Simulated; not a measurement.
# Ir3V, r2SCAN: a self-consistent calculation at fixed positions

Program: an electronic-structure code (development build), plane waves with its own PAW datasets. The cell is a known structure type with other elements put in, then strained and with its atoms displaced. It was generated, and needn't be a real material.

## Input

Lengths are in Å, energies in eV and positions fractional. Keys for the starting density, mixing and convergence are left out.

```yaml
crystal:
  lattice:
    - [3.749469, 0.010233, 0.067778]
    - [0.010233, 3.690239, -0.020575]
    - [0.067778, -0.020575, 3.73558]
  atoms:
    - { symbol: Ir, position: [0.009614, 0.497793, 0.483029] }
    - { symbol: Ir, position: [0.488344, 0.000898, 0.479398] }
    - { symbol: Ir, position: [0.48767, 0.505325, 0.987371] }
    - { symbol: V, position: [0.996494, 0.976996, 0.003832] }
kpoints:
  mp_grid: { grid: [5, 5, 5], shift: [0.5, 0.5, 0.5] }
magnetization:
  spin_polarized: false
scf:
  occupations: { method: methfessel_paxton, width: 0.1531 }
  lower_state_search: "off"
hamiltonian:
  pseudopotentials: { kind: paw }
  xc: r2scan
basis:
  ecutwfc: 500
```

## Result

- Free energy: -38764.8308 eV per cell, -9691.2077 eV per atom (its zero depends on the PAW datasets)
- Energy extrapolated to zero smearing: -38764.8296 eV per cell
- Valence electrons: 64
- k-points at the start of the run: 63
- Spin: not polarised

Electrons near each atom are the smooth valence density's integral over a sphere (radii in Å: Ir 1.40, V 1.40). The spheres may overlap, only waves up to 11 Å⁻¹ are summed, and the values aren't ionic charges.

| Atom | Electrons |
|---|---|
| Ir 1 | 16.56 |
| Ir 2 | 16.55 |
| Ir 3 | 16.55 |
| V 4 | 12.81 |

Long-wave Fourier components of the smooth valence density, as its integral over the cell times exp(-iG·r), in electrons:

| h k l | d, Å | Re | Im |
|---|---|---|---|
| 1 0 0 | 3.748 | -2.30 | -2.32 |
| 0 0 1 | 3.734 | -2.20 | -2.11 |
| 0 1 0 | 3.690 | -2.39 | 1.56 |
| 1 0 1 | 2.694 | -1.31 | -0.04 |
| 0 1 -1 | 2.639 | -1.18 | 2.64 |
| 1 1 0 | 2.637 | -1.25 | 1.46 |
| 1 -1 0 | 2.622 | -1.21 | -0.02 |
| 0 1 1 | 2.610 | -1.17 | 0.48 |
| 1 0 -1 | 2.598 | -1.01 | 1.30 |
| 1 -1 1 | 2.180 | 25.6 | 1.90 |
| 1 1 1 | 2.172 | 25.5 | 3.35 |
| 1 1 -1 | 2.136 | 24.9 | -0.43 |
| 1 -1 -1 | 2.113 | 24.5 | -1.83 |
| 2 0 0 | 1.874 | 20.0 | 1.13 |

This state isn't known to be the ground state.
